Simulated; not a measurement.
# Ba2O6MnW, r2SCAN: a self-consistent calculation at fixed positions

Program: an electronic-structure code (development build), plane waves with its own PAW datasets. The cell matches entry 1528638 of the Crystallography Open Database, at 1.035 times its volume per atom.

## Input

Lengths are in Å, energies in eV and positions fractional. Keys for the starting density, mixing and convergence are left out.

```yaml
crystal:
  lattice:
    - [0.0, 4.143205, 4.143205]
    - [4.143205, 0.0, 4.143205]
    - [4.143205, 4.143205, 0.0]
  atoms:
    - { symbol: Ba, position: [0.25, 0.25, 0.25] }
    - { symbol: Ba, position: [0.75, 0.75, 0.75] }
    - { symbol: O, position: [0.75, 0.25, 0.25] }
    - { symbol: O, position: [0.25, 0.75, 0.25] }
    - { symbol: O, position: [0.25, 0.75, 0.75] }
    - { symbol: O, position: [0.75, 0.25, 0.75] }
    - { symbol: O, position: [0.25, 0.25, 0.75] }
    - { symbol: O, position: [0.75, 0.75, 0.25] }
    - { symbol: Mn, position: [0.0, 0.0, 0.0] }
    - { symbol: W, position: [0.5, 0.5, 0.5] }
kpoints:
  mp_grid: { grid: [4, 4, 4], shift: [0.0, 0.0, 0.0] }
magnetization:
  spin_polarized: false
scf:
  occupations: { method: fermi_dirac }
  lower_state_search: "off"
hamiltonian:
  pseudopotentials: { kind: paw }
  xc: r2scan
basis:
  ecutwfc: 500
```

## Result

- Free energy: -29650.4437 eV per cell, -2965.0444 eV per atom (its zero depends on the PAW datasets)
- Energy extrapolated to zero smearing: -29650.3482 eV per cell
- Valence electrons: 85
- k-points at the start of the run: 8
- Spin: not polarised

Electrons near each atom are the smooth valence density's integral over a sphere (radii in Å: Ba 1.40, O 0.95, Mn 1.40, W 1.40). The spheres may overlap, only waves up to 11 Å⁻¹ are summed, and the values aren't ionic charges.

| Atom | Electrons |
|---|---|
| Ba 1 | 7.36 |
| Ba 2 | 7.36 |
| O 3 | 5.67 |
| O 4 | 5.67 |
| O 5 | 5.67 |
| O 6 | 5.67 |
| O 7 | 5.67 |
| O 8 | 5.67 |
| Mn 9 | 14.61 |
| W 10 | 12.43 |

Long-wave Fourier components of the smooth valence density, as the integral over the cell of the density times exp(-iG·r), in electrons:

| h k l | d, Å | Re | Im |
|---|---|---|---|
| 0 0 1 | 4.784 | 2.33 | 0.00 |
| 0 1 0 | 4.784 | 2.33 | 0.00 |
| 1 0 0 | 4.784 | 2.33 | 0.00 |
| 1 1 1 | 4.784 | 2.33 | 0.00 |
| 0 1 1 | 4.143 | 21.0 | 0.00 |
| 1 0 1 | 4.143 | 21.0 | 0.00 |
| 1 1 0 | 4.143 | 21.0 | 0.00 |
| 0 1 -1 | 2.930 | 14.7 | 0.00 |
| 1 0 -1 | 2.930 | 14.7 | 0.00 |
| 1 1 2 | 2.930 | 14.7 | 0.00 |
| 1 -1 0 | 2.930 | 14.7 | 0.00 |
| 1 2 1 | 2.930 | 14.7 | 0.00 |
| 2 1 1 | 2.930 | 14.7 | 0.00 |
| 0 1 2 | 2.498 | 3.46 | 0.00 |

This state isn't known to be the ground state. Spin polarisation was switched off, and a magnetic state may lie much lower.
